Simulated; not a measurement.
# La3In, PBE: a self-consistent calculation at fixed positions

Program: an electronic-structure code (development build), plane waves with its own PAW datasets. The cell is strained, with displaced atoms. It was generated, and needn't be a real material.

## Input

Lengths are in Å, energies in eV and positions fractional. Keys for the starting density, mixing and convergence are left out.

```yaml
crystal:
  lattice:
    - [5.142451, -0.010432, 0.009221]
    - [-0.010432, 5.17208, 0.027436]
    - [0.009221, 0.027436, 5.185053]
  atoms:
    - { symbol: La, position: [0.007708, 0.479079, 0.456644] }
    - { symbol: La, position: [0.523192, 0.007512, 0.50132] }
    - { symbol: La, position: [0.473219, 0.509055, 0.007067] }
    - { symbol: In, position: [0.021916, 0.998074, 0.010938] }
kpoints:
  mp_grid: { grid: [4, 4, 4], shift: [0.5, 0.0, 0.0] }
magnetization:
  spin_polarized: false
scf:
  occupations: { method: fermi_dirac }
  lower_state_search: "off"
hamiltonian:
  pseudopotentials: { kind: paw }
  xc: pbe
basis:
  ecutwfc: 420
```

## Result

- Free energy: -24349.2696 eV per cell, -6087.3174 eV per atom (its zero depends on the PAW datasets)
- Energy extrapolated to zero smearing: -24349.1790 eV per cell
- Valence electrons: 46
- k-points at the start of the run: 32
- Spin: not polarised

Electrons near each atom are the smooth valence density's integral over a sphere (radii in Å: La 1.40, In 1.40). The spheres may overlap, only waves up to 11 Å⁻¹ are summed, and the values aren't ionic charges.

| Atom | Electrons |
|---|---|
| La 1 | 8.27 |
| La 2 | 8.25 |
| La 3 | 8.26 |
| In 4 | 11.44 |

Long-wave Fourier components of the smooth valence density, as its integral over the cell times exp(-iG·r), in electrons:

| h k l | d, Å | Re | Im |
|---|---|---|---|
| 0 0 1 | 5.185 | 3.37 | -3.07 |
| 0 1 0 | 5.172 | 3.19 | -0.79 |
| 1 0 0 | 5.142 | 3.21 | -2.01 |
| 0 1 1 | 3.681 | 3.17 | 2.44 |
| 1 0 1 | 3.658 | 3.50 | -4.44 |
| 1 -1 0 | 3.654 | 3.45 | 1.32 |
| 1 0 -1 | 3.645 | 3.91 | -0.79 |
| 0 1 -1 | 3.642 | 3.53 | 0.23 |
| 1 1 0 | 3.639 | 3.60 | 0.06 |
| 1 -1 -1 | 2.994 | 18.7 | -1.62 |
| 1 1 1 | 2.993 | 18.8 | -0.62 |
| 1 -1 1 | 2.980 | 18.9 | -0.98 |
| 1 1 -1 | 2.965 | 18.8 | -1.26 |
| 0 0 2 | 2.592 | 15.0 | 0.39 |

This state isn't known to be the ground state.
